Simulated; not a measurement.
# Ge2W2S2, PBE: a self-consistent calculation at fixed positions

Program: an electronic-structure code (development build), plane waves with its own PAW datasets. The cell is a known structure type with other elements put in, then strained and with its atoms displaced. It was generated, and needn't be a real material.

## Input

Lengths are in Å, energies in eV and positions fractional. Keys for the starting density, mixing and convergence are left out.

```yaml
crystal:
  lattice:
    - [0.001878, 3.641894, -0.009988]
    - [3.636024, 0.001878, -0.002044]
    - [1.823395, 1.843604, -7.905833]
  atoms:
    - { symbol: Ge, position: [0.563389, 0.04141, 0.973668] }
    - { symbol: Ge, position: [0.972984, 0.513612, 0.003496] }
    - { symbol: W, position: [0.186308, 0.169579, 0.715195] }
    - { symbol: W, position: [0.829527, 0.841975, 0.278715] }
    - { symbol: S, position: [0.336332, 0.294195, 0.356197] }
    - { symbol: S, position: [0.657864, 0.670113, 0.608845] }
kpoints:
  mp_grid: { grid: [5, 5, 3], shift: [0.5, 0.0, 0.5] }
magnetization:
  spin_polarized: false
scf:
  occupations: { method: fermi_dirac }
  lower_state_search: "off"
hamiltonian:
  pseudopotentials: { kind: paw }
  xc: pbe
basis:
  ecutwfc: 420
```

## Result

- Free energy: -31160.9063 eV per cell, -5193.4844 eV per atom (its zero depends on the PAW datasets)
- Energy extrapolated to zero smearing: -31160.8118 eV per cell
- Valence electrons: 68
- k-points at the start of the run: 38
- Spin: not polarised

Electrons near each atom are the smooth valence density's integral over a sphere (radii in Å: Ge 1.40, W 1.40, S 1.32). The spheres may overlap, only waves up to 11 Å⁻¹ are summed, and the values aren't ionic charges.

| Atom | Electrons |
|---|---|
| Ge 1 | 13.20 |
| Ge 2 | 13.16 |
| W 3 | 12.22 |
| W 4 | 12.19 |
| S 5 | 5.40 |
| S 6 | 5.43 |

Long-wave Fourier components of the smooth valence density, as its integral over the cell times exp(-iG·r), in electrons:

| h k l | d, Å | Re | Im |
|---|---|---|---|
| 0 0 1 | 7.900 | 13.6 | 0.96 |
| 0 0 2 | 3.950 | 4.11 | 2.44 |
| 1 0 1 | 3.553 | 12.5 | 3.38 |
| 1 0 0 | 3.545 | 4.58 | 5.43 |
| 0 1 1 | 3.544 | 10.3 | -0.68 |
| 0 1 0 | 3.542 | 6.07 | -2.43 |
| 1 0 2 | 3.003 | -6.63 | 3.05 |
| 0 1 2 | 2.994 | -7.09 | 3.54 |
| 0 1 -1 | 2.991 | -9.69 | -2.58 |
| 1 0 -1 | 2.988 | -7.68 | 7.53 |
| 0 0 3 | 2.633 | 26.1 | 4.95 |
| 1 1 1 | 2.574 | -1.76 | 3.74 |
| 1 -1 0 | 2.572 | -1.48 | -1.50 |
| 1 1 2 | 2.451 | -16.9 | 1.36 |

This state isn't known to be the ground state.
